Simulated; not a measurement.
# WB, r2SCAN: a self-consistent calculation at fixed positions

Program: an electronic-structure code (development build), plane waves with its own PAW datasets. The cell is a known structure type with other elements put in, at an estimated volume. It was generated, and needn't be a real material.

## Input

Lengths are in Å, energies in eV and positions fractional. Keys for the starting density, mixing and convergence are left out.

```yaml
crystal:
  lattice:
    - [2.91954754, 0.0, 0.0]
    - [-1.45977326, 2.52840668, 0.0]
    - [0.0, 0.0, 2.84811781]
  atoms:
    - { symbol: W, position: [0.0, 0.0, 0.0] }
    - { symbol: B, position: [0.66667, 0.33333, 0.5] }
kpoints:
  mp_grid: { grid: [7, 7, 6], shift: [0.0, 0.0, 0.0] }
magnetization:
  spin_polarized: false
scf:
  occupations: { method: fermi_dirac }
  lower_state_search: "off"
hamiltonian:
  pseudopotentials: { kind: paw }
  xc: r2scan
basis:
  ecutwfc: 500
```

## Result

- Free energy: -10553.4264 eV per cell, -5276.7132 eV per atom (its zero depends on the PAW datasets)
- Energy extrapolated to zero smearing: -10553.3975 eV per cell
- Valence electrons: 17
- k-points at the start of the run: 32
- Spin: not polarised

Electrons near each atom are the smooth valence density's integral over a sphere (radii in Å: W 1.40, B 1.15). The spheres may overlap, only waves up to 11 Å⁻¹ are summed, and the values aren't ionic charges.

| Atom | Electrons |
|---|---|
| W 1 | 13.09 |
| B 2 | 3.45 |

Long-wave Fourier components of the smooth valence density, as its integral over the cell times exp(-iG·r), in electrons:

| h k l | d, Å | Re | Im |
|---|---|---|---|
| 0 0 1 | 2.848 | 5.52 | 0.00 |
| 0 1 0 | 2.528 | 5.39 | -0.93 |
| 1 -1 0 | 2.528 | 5.39 | -0.93 |
| 1 0 0 | 2.528 | 5.39 | 0.93 |
| 1 -1 1 | 1.891 | 3.63 | 0.33 |
| 1 -1 -1 | 1.891 | 3.63 | 0.33 |
| 0 1 1 | 1.891 | 3.63 | 0.33 |
| 0 1 -1 | 1.891 | 3.63 | 0.33 |
| 1 0 1 | 1.891 | 3.63 | -0.33 |
| 1 0 -1 | 1.891 | 3.63 | -0.33 |
| 1 -2 0 | 1.460 | 1.74 | 0.00 |
| 1 1 0 | 1.460 | 1.74 | 0.00 |
| 2 -1 0 | 1.460 | 1.74 | 0.00 |
| 0 0 2 | 1.424 | 1.49 | 0.00 |

This state isn't known to be the ground state.
